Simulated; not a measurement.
# B4La2Ni5, a composed functional: a self-consistent calculation at fixed positions

Program: an electronic-structure code (development build), plane waves with its own PAW datasets. The cell is a crystal's, with a point defect. It was generated, and needn't be a real material.

## Input

Lengths are in Å, energies in eV and positions fractional. Keys for the starting density, mixing and convergence are left out.

```yaml
crystal:
  lattice:
    - [0.003391, 5.134111, -0.106497]
    - [5.062031, -2.563838, -0.011191]
    - [1.088097, 2.682233, -5.877159]
  atoms:
    - { symbol: B, position: [0.425085, 0.622984, 0.820508] }
    - { symbol: B, position: [0.632694, 0.400414, 0.138384] }
    - { symbol: La, position: [0.100401, 0.823851, 0.639964] }
    - { symbol: La, position: [0.966593, 0.215027, 0.333428] }
    - { symbol: B, position: [0.476587, 0.276601, 0.861276] }
    - { symbol: Ni, position: [0.041612, 0.71617, 0.108288] }
    - { symbol: Ni, position: [0.512409, 0.707689, 0.157617] }
    - { symbol: Ni, position: [0.944091, 0.278033, 0.863788] }
    - { symbol: Ni, position: [0.489248, 0.474898, 0.508861] }
    - { symbol: Ni, position: [0.409949, 0.030568, 0.163737] }
    - { symbol: B, position: [0.53159, 0.937769, 0.87572] }
kpoints:
  mp_grid: { grid: [5, 4, 3], shift: [0.0, 0.0, 0.0] }
magnetization:
  spin_polarized: false
scf:
  occupations: { method: fermi_dirac }
  lower_state_search: "off"
hamiltonian:
  pseudopotentials: { kind: paw }
  xc: { exchange: { pbe: 0.86, rpw86: 0.14 }, correlation: pbe }
basis:
  ecutwfc: 420
```

## Result

- Free energy: -42359.2781 eV per cell, -3850.8435 eV per atom (its zero depends on the PAW datasets)
- Energy extrapolated to zero smearing: -42359.1745 eV per cell
- Valence electrons: 124
- k-points at the start of the run: 31
- Spin: not polarised

Electrons near each atom are the smooth valence density's integral over a sphere (radii in Å: B 1.15, La 1.40, Ni 1.38). The spheres may overlap, only waves up to 11 Å⁻¹ are summed, and the values aren't ionic charges.

| Atom | Electrons |
|---|---|
| B 1 | 2.87 |
| B 2 | 3.08 |
| La 3 | 8.29 |
| La 4 | 8.34 |
| B 5 | 2.46 |
| Ni 6 | 18.21 |
| Ni 7 | 18.07 |
| Ni 8 | 17.86 |
| Ni 9 | 17.61 |
| Ni 10 | 18.93 |
| B 11 | 3.27 |

Long-wave Fourier components of the smooth valence density, as its integral over the cell times exp(-iG·r), in electrons:

| h k l | d, Å | Re | Im |
|---|---|---|---|
| 0 0 1 | 5.806 | 21.5 | -22.0 |
| 0 1 0 | 4.966 | -7.47 | 8.15 |
| 1 0 1 | 4.427 | 3.95 | 20.3 |
| 1 -1 0 | 4.334 | -6.69 | 1.38 |
| 0 1 1 | 4.202 | 33.7 | 1.02 |
| 1 -1 1 | 4.177 | -36.6 | 5.38 |
| 1 0 0 | 4.064 | -10.3 | -8.43 |
| 0 1 -1 | 3.454 | -7.24 | 17.2 |
| 1 0 2 | 3.149 | -19.1 | 22.8 |
| 1 -1 -1 | 3.036 | -16.4 | -1.73 |
| 0 0 2 | 2.903 | -1.48 | -23.6 |
| 1 -1 2 | 2.878 | -12.9 | -5.18 |
| 1 1 1 | 2.819 | -19.8 | 0.98 |
| 1 -2 0 | 2.805 | -35.1 | -13.9 |

This state isn't known to be the ground state.
